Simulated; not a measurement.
# Se4Ga2Cd, a composed functional: a self-consistent calculation at fixed positions

Program: an electronic-structure code (development build), plane waves with its own PAW datasets. The cell is a slab in vacuum. It was generated, and needn't be a real material.

## Input

Lengths are in Å, energies in eV and positions fractional. Keys for the starting density, mixing and convergence are left out.

```yaml
crystal:
  lattice:
    - [6.615018, 0.0, 0.0]
    - [2.422232, 5.137223, 0.0]
    - [0.0, 0.0, 20.44962473]
  atoms:
    - { symbol: Se, position: [0.043106, 0.212247, 0.52968974] }
    - { symbol: Se, position: [0.423421, 0.562506, 0.47723164] }
    - { symbol: Se, position: [0.780847, 0.858434, 0.41565555] }
    - { symbol: Se, position: [0.660887, 0.876078, 0.58434445] }
    - { symbol: Ga, position: [0.68341, 0.673958, 0.50321377] }
    - { symbol: Ga, position: [0.346158, 0.315265, 0.57407268] }
    - { symbol: Cd, position: [0.110622, 0.930905, 0.44723106] }
kpoints:
  mp_grid: { grid: [3, 4, 1], shift: [0.5, 0.5, 0.0] }
magnetization:
  spin_polarized: false
scf:
  occupations: { method: fermi_dirac }
  lower_state_search: "off"
hamiltonian:
  pseudopotentials: { kind: paw }
  xc: { exchange: r2scan, correlation: pbesol }
efield:
  axis: 3
  dipole_correction: true
basis:
  ecutwfc: 500
```

## Result

- Free energy: -37802.9194 eV per cell, -5400.4171 eV per atom (its zero depends on the PAW datasets)
- Energy extrapolated to zero smearing: -37802.8742 eV per cell
- Valence electrons: 110
- k-points at the start of the run: 6
- Spin: not polarised

Electrons near each atom are the smooth valence density's integral over a sphere (radii in Å: Se 1.40, Ga 1.40, Cd 1.40). The spheres may overlap, only waves up to 11 Å⁻¹ are summed, and the values aren't ionic charges.

| Atom | Electrons |
|---|---|
| Se 1 | 15.23 |
| Se 2 | 15.41 |
| Se 3 | 15.12 |
| Se 4 | 15.42 |
| Ga 5 | 12.94 |
| Ga 6 | 11.74 |
| Cd 7 | 19.10 |

Long-wave Fourier components of the smooth valence density, as its integral over the cell times exp(-iG·r), in electrons:

| h k l | d, Å | Re | Im |
|---|---|---|---|
| 0 0 1 | 20.450 | -102 | 0.25 |
| 0 0 2 | 10.225 | 79.1 | 0.06 |
| 0 0 3 | 6.816 | -49.1 | -1.21 |
| 1 0 0 | 5.983 | -1.35 | 5.83 |
| 1 0 1 | 5.742 | 1.91 | -12.1 |
| 1 0 -1 | 5.742 | -0.26 | 4.36 |
| 1 0 2 | 5.164 | -0.94 | 12.5 |
| 1 0 -2 | 5.164 | 1.81 | -14.8 |
| 0 1 0 | 5.137 | 15.1 | 19.4 |
| 1 1 0 | 5.125 | -5.52 | -2.37 |
| 0 0 4 | 5.112 | 19.4 | 3.11 |
| 0 1 1 | 4.982 | -1.87 | -21.1 |
| 0 1 -1 | 4.982 | -22.5 | -13.3 |
| 1 1 1 | 4.971 | 4.03 | -7.53 |

This state isn't known to be the ground state.
